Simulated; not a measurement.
# Tl6Tb2, PBE: a self-consistent calculation at fixed positions

Program: an electronic-structure code (development build), plane waves with its own PAW datasets. The cell is a crystal's, with a point defect. It was generated, and needn't be a real material.

## Input

Lengths are in Å, energies in eV and positions fractional. Keys for the starting density, mixing and convergence are left out.

```yaml
crystal:
  lattice:
    - [9.686907, 0.035712, 0.071746]
    - [0.017856, 4.829285, -0.009568]
    - [0.035873, -0.009568, 4.761155]
  atoms:
    - { symbol: Tl, position: [0.027299, 0.468065, 0.480267] }
    - { symbol: Tl, position: [0.516972, 0.474734, 0.49554] }
    - { symbol: Tl, position: [0.239742, 0.055056, 0.471449] }
    - { symbol: Tl, position: [0.734294, 0.027079, 0.467793] }
    - { symbol: Tb, position: [0.231726, 0.524656, 0.033237] }
    - { symbol: Tl, position: [0.735604, 0.487452, 0.027032] }
    - { symbol: Tl, position: [0.008687, 0.98078, 0.955353] }
    - { symbol: Tb, position: [0.493347, 0.95696, 0.897108] }
kpoints:
  mp_grid: { grid: [2, 4, 4], shift: [0.0, 0.0, 0.5] }
magnetization:
  spin_polarized: false
scf:
  occupations: { method: fermi_dirac }
  lower_state_search: "off"
hamiltonian:
  pseudopotentials: { kind: paw }
  xc: pbe
basis:
  ecutwfc: 420
```

## Result

- Free energy: -88542.6263 eV per cell, -11067.8283 eV per atom (its zero depends on the PAW datasets)
- Energy extrapolated to zero smearing: -88541.7722 eV per cell
- Valence electrons: 116
- k-points at the start of the run: 16
- Spin: not polarised

Electrons near each atom are the smooth valence density's integral over a sphere (radii in Å: Tl 1.40, Tb 1.40). The spheres may overlap, only waves up to 11 Å⁻¹ are summed, and the values aren't ionic charges.

| Atom | Electrons |
|---|---|
| Tl 1 | 11.36 |
| Tl 2 | 11.40 |
| Tl 3 | 11.41 |
| Tl 4 | 11.32 |
| Tb 5 | 16.93 |
| Tl 6 | 11.29 |
| Tl 7 | 11.29 |
| Tb 8 | 16.90 |

Long-wave Fourier components of the smooth valence density, as the integral over the cell of the density times exp(-iG·r), in electrons:

| h k l | d, Å | Re | Im |
|---|---|---|---|
| 1 0 0 | 9.686 | -5.33 | -7.93 |
| 2 0 0 | 4.843 | -0.08 | -13.7 |
| 0 1 0 | 4.829 | -0.83 | -1.72 |
| 0 0 1 | 4.761 | 6.96 | 1.81 |
| 1 1 0 | 4.335 | -4.25 | 1.97 |
| 1 -1 0 | 4.309 | -7.07 | 7.63 |
| 1 0 1 | 4.298 | -2.18 | -12.4 |
| 1 0 -1 | 4.247 | -0.34 | 1.97 |
| 2 1 0 | 3.432 | 8.90 | 10.6 |
| 2 0 1 | 3.421 | -4.05 | 18.1 |
| 2 -1 0 | 3.407 | 11.3 | 1.93 |
| 0 1 -1 | 3.397 | 0.76 | -0.19 |
| 0 1 1 | 3.383 | -5.19 | 23.3 |
| 2 0 -1 | 3.370 | 0.19 | -12.8 |

This state isn't known to be the ground state. Spin polarisation was switched off, and a magnetic state may lie much lower.
